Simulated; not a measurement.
# Co2Au2F10, PBE: a self-consistent calculation at fixed positions

Program: an electronic-structure code (development build), plane waves with its own PAW datasets. The cell is a known structure type with other elements put in, then strained and with its atoms displaced. It was generated, and needn't be a real material.

## Input

Lengths are in Å, energies in eV and positions fractional. Keys for the starting density, mixing and convergence are left out.

```yaml
crystal:
  lattice:
    - [3.653799, 3.840472, -0.034642]
    - [3.636121, -3.823615, -0.00016]
    - [3.33726, 0.038238, -6.71534]
  atoms:
    - { symbol: Co, position: [0.001589, 0.994949, 0.006061] }
    - { symbol: Co, position: [0.992585, 0.007943, 0.502619] }
    - { symbol: Au, position: [0.496375, 0.493742, 0.996484] }
    - { symbol: Au, position: [0.485209, 0.490195, 0.493734] }
    - { symbol: F, position: [0.963518, 0.044468, 0.745375] }
    - { symbol: F, position: [0.024441, 0.961828, 0.251492] }
    - { symbol: F, position: [0.327023, 0.28586, 0.368978] }
    - { symbol: F, position: [0.711259, 0.695606, 0.1131] }
    - { symbol: F, position: [0.699247, 0.725459, 0.622552] }
    - { symbol: F, position: [0.28571, 0.295537, 0.859747] }
    - { symbol: F, position: [0.20829, 0.743736, 0.543905] }
    - { symbol: F, position: [0.262873, 0.781669, 0.950251] }
    - { symbol: F, position: [0.789837, 0.262037, 0.44449] }
    - { symbol: F, position: [0.737027, 0.213376, 0.044541] }
kpoints:
  mp_grid: { grid: [4, 4, 3], shift: [0.0, 0.5, 0.5] }
magnetization:
  spin_polarized: false
scf:
  occupations: { method: fermi_dirac }
  lower_state_search: "off"
hamiltonian:
  pseudopotentials: { kind: paw }
  xc: pbe
basis:
  ecutwfc: 420
```

## Result

- Free energy: -44624.4428 eV per cell, -3187.4602 eV per atom (its zero depends on the PAW datasets)
- Energy extrapolated to zero smearing: -44624.2740 eV per cell
- Valence electrons: 142
- k-points at the start of the run: 24
- Spin: not polarised

Electrons near each atom are the smooth valence density's integral over a sphere (radii in Å: Co 1.39, Au 1.40, F 0.96). The spheres may overlap, only waves up to 11 Å⁻¹ are summed, and the values aren't ionic charges.

| Atom | Electrons |
|---|---|
| Co 1 | 17.54 |
| Co 2 | 17.68 |
| Au 3 | 17.78 |
| Au 4 | 17.80 |
| F 5 | 6.71 |
| F 6 | 6.72 |
| F 7 | 6.72 |
| F 8 | 6.69 |
| F 9 | 6.66 |
| F 10 | 6.66 |
| F 11 | 6.71 |
| F 12 | 6.72 |
| F 13 | 6.73 |
| F 14 | 6.72 |

Long-wave Fourier components of the smooth valence density, as its integral over the cell times exp(-iG·r), in electrons:

| h k l | d, Å | Re | Im |
|---|---|---|---|
| 0 0 1 | 6.699 | -0.20 | -0.31 |
| 1 0 0 | 4.963 | 5.44 | -0.34 |
| 0 1 0 | 4.963 | 6.59 | -2.00 |
| 1 0 1 | 4.883 | 2.52 | 1.07 |
| 0 1 1 | 4.843 | -2.64 | 2.06 |
| 1 -1 0 | 3.832 | 65.3 | 0.71 |
| 1 1 1 | 3.642 | 0.93 | -3.76 |
| 0 1 -1 | 3.468 | 5.91 | 1.24 |
| 1 0 -1 | 3.454 | -7.71 | 0.10 |
| 1 0 2 | 3.374 | 12.7 | -3.06 |
| 0 0 2 | 3.350 | 57.7 | 0.80 |
| 0 1 2 | 3.347 | 13.5 | -1.98 |
| 1 -1 1 | 3.339 | -6.37 | -1.88 |
| 1 -1 -1 | 3.313 | 6.00 | -1.86 |

This state isn't known to be the ground state.
